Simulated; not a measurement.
# PrGe2Ru3MoCl6K2, r2SCAN: a self-consistent calculation at fixed positions

Program: an electronic-structure code (development build), plane waves with its own PAW datasets. The cell is a stack of two films. It was generated, and needn't be a real material.

## Input

Lengths are in Å, energies in eV and positions fractional. Keys for the starting density, mixing and convergence are left out.

```yaml
crystal:
  lattice:
    - [6.518235, 0.029256, 0.013347]
    - [-3.233781, 5.616838, -0.045337]
    - [0.020491, -0.06854, 9.959604]
  atoms:
    - { symbol: Pr, position: [0.050852, 0.027625, 0.201229] }
    - { symbol: Ge, position: [0.374181, 0.651294, 0.201738] }
    - { symbol: Ge, position: [0.725626, 0.322278, 0.203477] }
    - { symbol: Ru, position: [0.516481, 0.993782, 0.068504] }
    - { symbol: Ru, position: [0.581034, 0.482953, 0.077364] }
    - { symbol: Ru, position: [0.005043, 0.528651, 0.05702] }
    - { symbol: Mo, position: [0.671093, 0.72179, 0.638253] }
    - { symbol: Cl, position: [0.845484, 0.090459, 0.783011] }
    - { symbol: Cl, position: [0.816754, 0.551597, 0.784918] }
    - { symbol: Cl, position: [0.523303, 0.465387, 0.479694] }
    - { symbol: Cl, position: [0.473003, 0.892551, 0.485514] }
    - { symbol: Cl, position: [0.942261, 0.89508, 0.497788] }
    - { symbol: Cl, position: [0.306538, 0.596019, 0.803331] }
    - { symbol: K, position: [0.287683, 0.081686, 0.825242] }
    - { symbol: K, position: [0.987221, 0.444216, 0.481155] }
kpoints:
  mp_grid: { grid: [3, 3, 2], shift: [0.0, 0.0, 0.5] }
magnetization:
  spin_polarized: false
scf:
  occupations: { method: gaussian, width: 0.0105 }
  lower_state_search: standard
hamiltonian:
  pseudopotentials: { kind: paw }
  xc: r2scan
basis:
  ecutwfc: 500
```

## Result

- Free energy: -47783.7741 eV per cell, -3185.5849 eV per atom (its zero depends on the PAW datasets)
- Energy extrapolated to zero smearing: -47783.7729 eV per cell
- Valence electrons: 163
- k-points at the start of the run: 9
- Spin: not polarised

Electrons near each atom are the smooth valence density's integral over a sphere (radii in Å: Pr 1.40, Ge 1.40, Ru 1.40, Mo 1.40, Cl 1.28, K 1.40). The spheres may overlap, only waves up to 11 Å⁻¹ are summed, and the values aren't ionic charges.

| Atom | Electrons |
|---|---|
| Pr 1 | 10.21 |
| Ge 2 | 13.04 |
| Ge 3 | 13.83 |
| Ru 4 | 15.06 |
| Ru 5 | 15.24 |
| Ru 6 | 15.08 |
| Mo 7 | 13.02 |
| Cl 8 | 6.24 |
| Cl 9 | 6.29 |
| Cl 10 | 6.44 |
| Cl 11 | 6.24 |
| Cl 12 | 6.51 |
| Cl 13 | 6.20 |
| K 14 | 7.85 |
| K 15 | 7.85 |

Long-wave Fourier components of the smooth valence density, as its integral over the cell times exp(-iG·r), in electrons:

| h k l | d, Å | Re | Im |
|---|---|---|---|
| 0 0 1 | 9.959 | 25.3 | -21.6 |
| 1 0 0 | 5.663 | -15.8 | 18.2 |
| 0 1 0 | 5.631 | -20.8 | 11.9 |
| 1 -1 0 | 5.619 | -8.80 | -1.04 |
| 0 0 2 | 4.979 | 1.30 | -41.6 |
| 0 1 -1 | 4.931 | 1.93 | -18.7 |
| 1 0 -1 | 4.930 | -6.64 | -11.0 |
| 1 0 1 | 4.916 | -9.84 | 1.51 |
| 1 -1 1 | 4.916 | -22.0 | 6.18 |
| 0 1 1 | 4.873 | -16.0 | -1.54 |
| 1 -1 -1 | 4.872 | -18.5 | -26.5 |
| 0 1 -2 | 3.756 | -16.0 | -7.08 |
| 1 -1 2 | 3.746 | -8.90 | -5.28 |
| 1 0 -2 | 3.746 | -19.8 | -11.3 |

This state isn't known to be the ground state.
